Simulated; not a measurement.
# F2La2S2Pd3YbB, PBE: a self-consistent calculation at fixed positions

Program: an electronic-structure code (development build), plane waves with its own PAW datasets. The cell is a stack of two films. It was generated, and needn't be a real material.

## Input

Lengths are in Å, energies in eV and positions fractional. Keys for the starting density, mixing and convergence are left out.

```yaml
crystal:
  lattice:
    - [4.063864, -0.051169, -0.041482]
    - [0.051169, -3.989067, 0.00381]
    - [-0.116644, -0.010713, 11.140462]
  atoms:
    - { symbol: F, position: [0.697662, 0.612342, 0.302094] }
    - { symbol: F, position: [0.181263, 0.120104, 0.291294] }
    - { symbol: La, position: [0.687346, 0.126495, 0.442657] }
    - { symbol: La, position: [0.200491, 0.607958, 0.161792] }
    - { symbol: S, position: [0.713621, 0.108825, 0.09186] }
    - { symbol: S, position: [0.193138, 0.635614, 0.515963] }
    - { symbol: Pd, position: [0.988254, 0.470734, 0.712552] }
    - { symbol: Pd, position: [0.483744, 0.479611, 0.893582] }
    - { symbol: Pd, position: [0.501001, 0.962929, 0.710806] }
    - { symbol: Yb, position: [0.987506, 0.964227, 0.891591] }
    - { symbol: B, position: [0.507985, 0.476442, 0.713529] }
kpoints:
  mp_grid: { grid: [5, 5, 2], shift: [0.0, 0.0, 0.5] }
magnetization:
  spin_polarized: false
scf:
  occupations: { method: fermi_dirac }
  lower_state_search: "off"
hamiltonian:
  pseudopotentials: { kind: paw }
  xc: pbe
basis:
  ecutwfc: 420
```

## Result

- Free energy: -50802.6110 eV per cell, -4618.4192 eV per atom (its zero depends on the PAW datasets)
- Energy extrapolated to zero smearing: -50802.5200 eV per cell
- Valence electrons: 129
- k-points at the start of the run: 25
- Spin: not polarised

Electrons near each atom are the smooth valence density's integral over a sphere (radii in Å: F 0.96, La 1.40, S 1.32, Pd 1.40, Yb 1.40, B 1.15). The spheres may overlap, only waves up to 11 Å⁻¹ are summed, and the values aren't ionic charges.

| Atom | Electrons |
|---|---|
| F 1 | 6.73 |
| F 2 | 6.73 |
| La 3 | 8.16 |
| La 4 | 8.22 |
| S 5 | 5.48 |
| S 6 | 5.44 |
| Pd 7 | 17.77 |
| Pd 8 | 17.57 |
| Pd 9 | 17.78 |
| Yb 10 | 22.33 |
| B 11 | 3.56 |

Long-wave Fourier components of the smooth valence density, as its integral over the cell times exp(-iG·r), in electrons:

| h k l | d, Å | Re | Im |
|---|---|---|---|
| 0 0 1 | 11.139 | 13.7 | 34.2 |
| 0 0 2 | 5.569 | -23.8 | 20.3 |
| 1 0 0 | 4.062 | 3.70 | 1.55 |
| 0 1 0 | 3.988 | 2.42 | 2.57 |
| 1 0 -1 | 3.842 | 6.87 | -2.71 |
| 1 0 1 | 3.791 | 3.70 | -1.14 |
| 0 1 1 | 3.757 | 0.79 | 4.23 |
| 0 1 -1 | 3.752 | 5.04 | 0.64 |
| 0 0 3 | 3.713 | 1.87 | 6.74 |
| 1 0 -2 | 3.315 | 5.01 | -1.09 |
| 1 0 2 | 3.250 | -4.47 | 6.53 |
| 0 1 2 | 3.246 | 5.97 | 6.18 |
| 0 1 -2 | 3.239 | 3.98 | -9.37 |
| 1 1 0 | 2.883 | 7.08 | 3.37 |

This state isn't known to be the ground state.
